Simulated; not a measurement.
# Au3In3La3, BLYP: a self-consistent calculation at fixed positions

Program: an electronic-structure code (development build), plane waves with its own PAW datasets. The cell is a crystal's, with a point defect. It was generated, and needn't be a real material.

## Input

Lengths are in Å, energies in eV and positions fractional. Keys for the starting density, mixing and convergence are left out.

```yaml
crystal:
  lattice:
    - [7.912502, 0.054669, -0.162018]
    - [-3.908906, 6.733929, 0.043166]
    - [-0.090476, -0.024402, 4.413361]
  atoms:
    - { symbol: Au, position: [0.01291, 0.993507, 0.504306] }
    - { symbol: In, position: [0.24626, 0.010279, 0.994587] }
    - { symbol: Au, position: [0.729171, 0.734919, 0.003459] }
    - { symbol: In, position: [0.005285, 0.250306, 0.013547] }
    - { symbol: In, position: [0.333554, 0.671743, 0.00121] }
    - { symbol: Au, position: [0.665418, 0.327807, 0.97915] }
    - { symbol: La, position: [0.593343, 0.010249, 0.528441] }
    - { symbol: La, position: [0.414801, 0.420609, 0.49042] }
    - { symbol: La, position: [0.981955, 0.576674, 0.496236] }
kpoints:
  mp_grid: { grid: [3, 3, 4], shift: [0.5, 0.0, 0.5] }
magnetization:
  spin_polarized: false
scf:
  occupations: { method: fermi_dirac, width: 0.0264 }
  lower_state_search: "off"
hamiltonian:
  pseudopotentials: { kind: paw }
  xc: blyp
basis:
  ecutwfc: 420
```

## Result

- Free energy: -75182.2247 eV per cell, -8353.5805 eV per atom (its zero depends on the PAW datasets)
- Energy extrapolated to zero smearing: -75182.2150 eV per cell
- Valence electrons: 129
- k-points at the start of the run: 18
- Spin: not polarised

Electrons near each atom are the smooth valence density's integral over a sphere (radii in Å: Au 1.40, In 1.40, La 1.40). The spheres may overlap, only waves up to 11 Å⁻¹ are summed, and the values aren't ionic charges.

| Atom | Electrons |
|---|---|
| Au 1 | 17.87 |
| In 2 | 11.54 |
| Au 3 | 17.80 |
| In 4 | 11.52 |
| In 5 | 11.69 |
| Au 6 | 17.93 |
| La 7 | 8.21 |
| La 8 | 8.21 |
| La 9 | 8.21 |

Long-wave Fourier components of the smooth valence density, as its integral over the cell times exp(-iG·r), in electrons:

| h k l | d, Å | Re | Im |
|---|---|---|---|
| 1 0 0 | 6.866 | 6.05 | 10.0 |
| 1 -1 0 | 6.785 | 14.5 | -6.49 |
| 0 1 0 | 6.761 | 6.78 | -0.08 |
| 0 0 1 | 4.410 | 25.0 | 2.11 |
| 2 -1 0 | 3.954 | 19.9 | 7.26 |
| 1 1 0 | 3.939 | 16.1 | -11.4 |
| 1 -2 0 | 3.893 | 21.1 | -15.5 |
| 1 0 -1 | 3.782 | -12.5 | 10.8 |
| 1 -1 -1 | 3.749 | -9.21 | 0.23 |
| 0 1 -1 | 3.712 | -13.7 | -1.34 |
| 0 1 1 | 3.676 | -11.4 | 1.15 |
| 1 -1 1 | 3.649 | -4.79 | -3.55 |
| 1 0 1 | 3.644 | -15.7 | 6.92 |
| 2 0 0 | 3.433 | -1.38 | -9.60 |

This state isn't known to be the ground state.
